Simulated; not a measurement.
# Pt2CaS2, HSE06: a self-consistent calculation at fixed positions

Program: an electronic-structure code (development build), plane waves with its own PAW datasets. The cell is a known structure type with other elements put in, at an estimated volume. It was generated, and needn't be a real material.

## Input

Lengths are in Å, energies in eV and positions fractional. Keys for the starting density, mixing and convergence are left out.

```yaml
crystal:
  lattice:
    - [1.973037, 3.4174, 0.0]
    - [-1.973037, 3.4174, 0.0]
    - [0.0, 0.0, 6.533055]
  atoms:
    - { symbol: Pt, position: [0.3333, 0.3334, 0.37649] }
    - { symbol: Pt, position: [0.6667, 0.6666, 0.62351] }
    - { symbol: Ca, position: [0.0, 0.0, 0.0] }
    - { symbol: S, position: [0.3333, 0.3334, 0.7463] }
    - { symbol: S, position: [0.6667, 0.6666, 0.2537] }
kpoints:
  mp_grid: { grid: [3, 3, 2], shift: [0, 0, 0] }
magnetization:
  spin_polarized: false
scf:
  occupations: { method: fermi_dirac, width: 0.0138 }
hamiltonian:
  pseudopotentials: { kind: paw }
  xc: hse06
basis:
  ecutwfc: 420
```

## Result

The hybrid ran on the mesh above. Its free energy and density were then corrected to a 5×5×3 mesh, by adding the change that a PBE run showed between the two meshes.

- Free energy: -28675.8680 eV per cell, -5735.1736 eV per atom (its zero depends on the PAW datasets)
- Valence electrons: 58
- k-points at the start of the run: 8
- Spin: not polarised

Electrons near each atom are the smooth valence density's integral over a sphere (radii in Å: Pt 1.40, Ca 1.40, S 1.32). The spheres may overlap, only waves up to 11 Å⁻¹ are summed, and the values aren't ionic charges.

| Atom | Electrons |
|---|---|
| Pt 1 | 17.22 |
| Pt 2 | 17.22 |
| Ca 3 | 8.52 |
| S 4 | 5.66 |
| S 5 | 5.66 |

Long-wave Fourier components of the smooth valence density, as its integral over the cell times exp(-iG·r), in electrons:

| h k l | d, Å | Re | Im |
|---|---|---|---|
| 0 0 1 | 6.533 | -14.6 | 0.00 |
| 0 1 0 | 3.417 | -9.05 | 0.00 |
| 1 0 0 | 3.417 | -9.04 | 0.00 |
| 1 1 0 | 3.417 | -9.04 | 0.00 |
| 0 0 2 | 3.267 | 0.54 | 0.00 |
| 0 1 1 | 3.028 | 4.62 | 0.00 |
| 0 1 -1 | 3.028 | 22.2 | 0.00 |
| 1 0 1 | 3.028 | 4.61 | 0.00 |
| 1 0 -1 | 3.028 | 22.2 | 0.00 |
| 1 1 1 | 3.028 | 22.2 | 0.00 |
| 1 1 -1 | 3.028 | 4.61 | 0.00 |
| 0 1 2 | 2.361 | 20.2 | 0.00 |
| 0 1 -2 | 2.361 | -8.55 | 0.00 |
| 1 0 2 | 2.361 | 20.2 | 0.00 |

This state isn't known to be the ground state.
